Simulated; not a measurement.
# Rb4Ga28, a composed functional: a self-consistent calculation at fixed positions

Program: an electronic-structure code (development build), plane waves with its own PAW datasets. The cell is a slab in vacuum. It was generated, and needn't be a real material.

## Input

Lengths are in Å, energies in eV and positions fractional. Keys for the starting density, mixing and convergence are left out.

```yaml
crystal:
  lattice:
    - [6.671066, 0.0, 0.0]
    - [-3.35977, -9.646517, 0.0]
    - [0.0, 0.0, 20.348436]
  atoms:
    - { symbol: Rb, position: [0.309514, 0.559838, 0.062442] }
    - { symbol: Rb, position: [0.720042, 0.434789, 0.341041] }
    - { symbol: Rb, position: [0.157956, 0.315999, 0.232384] }
    - { symbol: Rb, position: [0.601566, 0.201122, 0.501801] }
    - { symbol: Ga, position: [0.284199, 0.913407, 0.056489] }
    - { symbol: Ga, position: [0.701608, 0.792924, 0.338673] }
    - { symbol: Ga, position: [0.681531, 0.908542, 0.064425] }
    - { symbol: Ga, position: [0.086339, 0.786937, 0.322286] }
    - { symbol: Ga, position: [0.466129, 0.875286, 0.162346] }
    - { symbol: Ga, position: [0.895085, 0.751694, 0.446641] }
    - { symbol: Ga, position: [0.149853, 0.936763, 0.231949] }
    - { symbol: Ga, position: [0.608505, 0.805489, 0.501991] }
    - { symbol: Ga, position: [0.973927, 0.006728, 0.125905] }
    - { symbol: Ga, position: [0.439299, 0.891331, 0.401068] }
    - { symbol: Ga, position: [0.772445, 0.935716, 0.233969] }
    - { symbol: Ga, position: [0.249364, 0.843857, 0.507304] }
    - { symbol: Ga, position: [0.662088, 0.343806, 0.121603] }
    - { symbol: Ga, position: [0.136163, 0.206147, 0.405147] }
    - { symbol: Ga, position: [0.790493, 0.531706, 0.148926] }
    - { symbol: Ga, position: [0.180623, 0.424527, 0.432874] }
    - { symbol: Ga, position: [0.310547, 0.192645, 0.064861] }
    - { symbol: Ga, position: [0.796359, 0.115575, 0.332918] }
    - { symbol: Ga, position: [0.916186, 0.226637, 0.061746] }
    - { symbol: Ga, position: [0.316359, 0.074612, 0.348344] }
    - { symbol: Ga, position: [0.578055, 0.140858, 0.225647] }
    - { symbol: Ga, position: [0.01462, 0.011668, 0.501393] }
    - { symbol: Ga, position: [0.147179, 0.668743, 0.215188] }
    - { symbol: Ga, position: [0.577724, 0.547727, 0.496316] }
    - { symbol: Ga, position: [0.881514, 0.723179, 0.0581] }
    - { symbol: Ga, position: [0.319597, 0.65047, 0.341123] }
    - { symbol: Ga, position: [0.514588, 0.662947, 0.227848] }
    - { symbol: Ga, position: [0.030485, 0.558904, 0.49709] }
kpoints:
  mp_grid: { grid: [3, 2, 1], shift: [0.5, 0.5, 0.0] }
magnetization:
  spin_polarized: false
scf:
  occupations: { method: fermi_dirac }
  lower_state_search: "off"
hamiltonian:
  pseudopotentials: { kind: paw }
  xc: { exchange: pbe, correlation: vwn5 }
basis:
  ecutwfc: 420
```

## Result

- Free energy: -120136.6183 eV per cell, -3754.2693 eV per atom (its zero depends on the PAW datasets)
- Energy extrapolated to zero smearing: -120136.4244 eV per cell
- Valence electrons: 400
- k-points at the start of the run: 3
- Spin: not polarised

Electrons near each atom are the smooth valence density's integral over a sphere (radii in Å: Rb 1.40, Ga 1.40). The spheres may overlap, only waves up to 11 Å⁻¹ are summed, and the values aren't ionic charges.

| Atom | Electrons |
|---|---|
| Rb 1 | 7.51 |
| Rb 2 | 7.49 |
| Rb 3 | 7.49 |
| Rb 4 | 7.46 |
| Ga 5 | 11.90 |
| Ga 6 | 12.21 |
| Ga 7 | 12.18 |
| Ga 8 | 12.26 |
| Ga 9 | 12.26 |
| Ga 10 | 12.21 |
| Ga 11 | 12.15 |
| Ga 12 | 12.08 |
| Ga 13 | 12.21 |
| Ga 14 | 12.21 |
| Ga 15 | 12.26 |
| Ga 16 | 12.07 |
| Ga 17 | 12.53 |
| Ga 18 | 12.26 |
| Ga 19 | 12.50 |
| Ga 20 | 12.17 |
| Ga 21 | 11.84 |
| Ga 22 | 11.95 |
| Ga 23 | 11.79 |
| Ga 24 | 12.04 |
| Ga 25 | 11.84 |
| Ga 26 | 11.84 |
| Ga 27 | 12.10 |
| Ga 28 | 11.88 |
| Ga 29 | 11.85 |
| Ga 30 | 12.16 |
| Ga 31 | 12.09 |
| Ga 32 | 11.95 |

Long-wave Fourier components of the smooth valence density, as the integral over the cell of the density times exp(-iG·r), in electrons:

| h k l | d, Å | Re | Im |
|---|---|---|---|
| 0 0 1 | 20.348 | -45.4 | -225 |
| 0 0 2 | 10.174 | 39.3 | -14.6 |
| 0 1 0 | 9.646 | 51.3 | 60.4 |
| 0 1 1 | 8.717 | 40.3 | -62.6 |
| 0 1 -1 | 8.717 | -21.6 | 7.87 |
| 0 1 2 | 7.000 | -14.9 | -1.80 |
| 0 1 -2 | 7.000 | -2.38 | 5.01 |
| 0 0 3 | 6.783 | -44.8 | -70.8 |
| 1 -1 0 | 6.310 | -0.53 | 1.90 |
| 1 0 0 | 6.300 | 6.74 | -2.90 |
| 1 -1 1 | 6.027 | 0.83 | -2.76 |
| 1 -1 -1 | 6.027 | -8.16 | -16.9 |
| 1 0 1 | 6.018 | -3.25 | 21.1 |
| 1 0 -1 | 6.018 | -4.00 | 17.7 |

This state isn't known to be the ground state.
